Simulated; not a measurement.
# PDy3Ge4H2, PBE: a self-consistent calculation at fixed positions

Program: an electronic-structure code (development build), plane waves with its own PAW datasets. The cell is a crystal's, with a point defect. It was generated, and needn't be a real material.

## Input

Lengths are in Å, energies in eV and positions fractional. Keys for the starting density, mixing and convergence are left out.

```yaml
crystal:
  lattice:
    - [6.69097, -0.003073, 0.003077]
    - [-0.003073, 6.710531, 0.005819]
    - [0.001881, 0.003557, 4.090895]
  atoms:
    - { symbol: P, position: [0.161695, 0.676695, 0.48274] }
    - { symbol: Dy, position: [0.336681, 0.172491, 0.523676], spin: 5.0 }
    - { symbol: Dy, position: [0.827783, 0.318364, 0.528048], spin: 5.0 }
    - { symbol: Dy, position: [0.684151, 0.816398, 0.486259], spin: 5.0 }
    - { symbol: Ge, position: [0.612008, 0.12849, 0.993607] }
    - { symbol: Ge, position: [0.871978, 0.624335, 0.001636] }
    - { symbol: Ge, position: [0.387759, 0.890684, 0.983103] }
    - { symbol: Ge, position: [0.126174, 0.352454, 0.996194] }
    - { symbol: H, position: [0.984148, 0.98154, 0.00436] }
    - { symbol: H, position: [0.503528, 0.51458, 0.033277] }
kpoints:
  mp_grid: { grid: [3, 3, 5], shift: [0.5, 0.0, 0.5] }
magnetization:
  spin_polarized: true
scf:
  occupations: { method: fermi_dirac }
hamiltonian:
  pseudopotentials: { kind: paw }
  xc: pbe
total_charge: -1
basis:
  ecutwfc: 420
```

## Result

- Free energy: -49769.5467 eV per cell, -4976.9547 eV per atom (its zero depends on the PAW datasets)
- Energy extrapolated to zero smearing: -49769.3017 eV per cell
- Valence electrons: 124
- k-points at the start of the run: 23
- Spin: collinear
- Total spin moment of the cell: about 14.0 μB

Electrons near each atom are the smooth valence density's integral over a sphere (radii in Å: P 1.39, Dy 1.40, Ge 1.40, H 0.66). The spheres may overlap, only waves up to 11 Å⁻¹ are summed, and the values aren't ionic charges. The spin moments are the program's own, from other spheres that don't overlap.

| Atom | Electrons | Spin moment, μB |
|---|---|---|
| P 1 | 4.15 | -0.03 |
| Dy 2 | 18.14 | 4.63 |
| Dy 3 | 18.04 | 4.64 |
| Dy 4 | 18.03 | 4.61 |
| Ge 5 | 13.50 | -0.01 |
| Ge 6 | 13.18 | -0.01 |
| Ge 7 | 13.32 | -0.01 |
| Ge 8 | 13.13 | -0.02 |
| H 9 | 0.50 | -0.03 |
| H 10 | 0.50 | -0.03 |

Long-wave Fourier components of the smooth valence density, as its integral over the cell times exp(-iG·r), in electrons:

| h k l | d, Å | Re | Im |
|---|---|---|---|
| 0 1 0 | 6.710 | 8.35 | -14.2 |
| 1 0 0 | 6.691 | -7.57 | 13.5 |
| 1 -1 0 | 4.740 | -20.3 | -2.83 |
| 1 1 0 | 4.736 | -45.4 | -10.6 |
| 0 0 1 | 4.091 | -1.17 | 4.92 |
| 0 1 1 | 3.496 | 1.63 | 8.82 |
| 1 0 1 | 3.492 | 4.89 | -11.3 |
| 0 1 -1 | 3.490 | -8.97 | 7.18 |
| 1 0 -1 | 3.489 | 2.44 | -10.3 |
| 0 2 0 | 3.355 | -26.8 | 6.79 |
| 2 0 0 | 3.345 | -19.8 | 11.4 |
| 1 1 1 | 3.099 | -1.11 | 6.29 |
| 1 -1 -1 | 3.098 | -19.2 | 3.04 |
| 1 -1 1 | 3.096 | -15.1 | -3.85 |

This state isn't known to be the ground state. An open f shell has many self-consistent states, and a run often ends in a higher one.
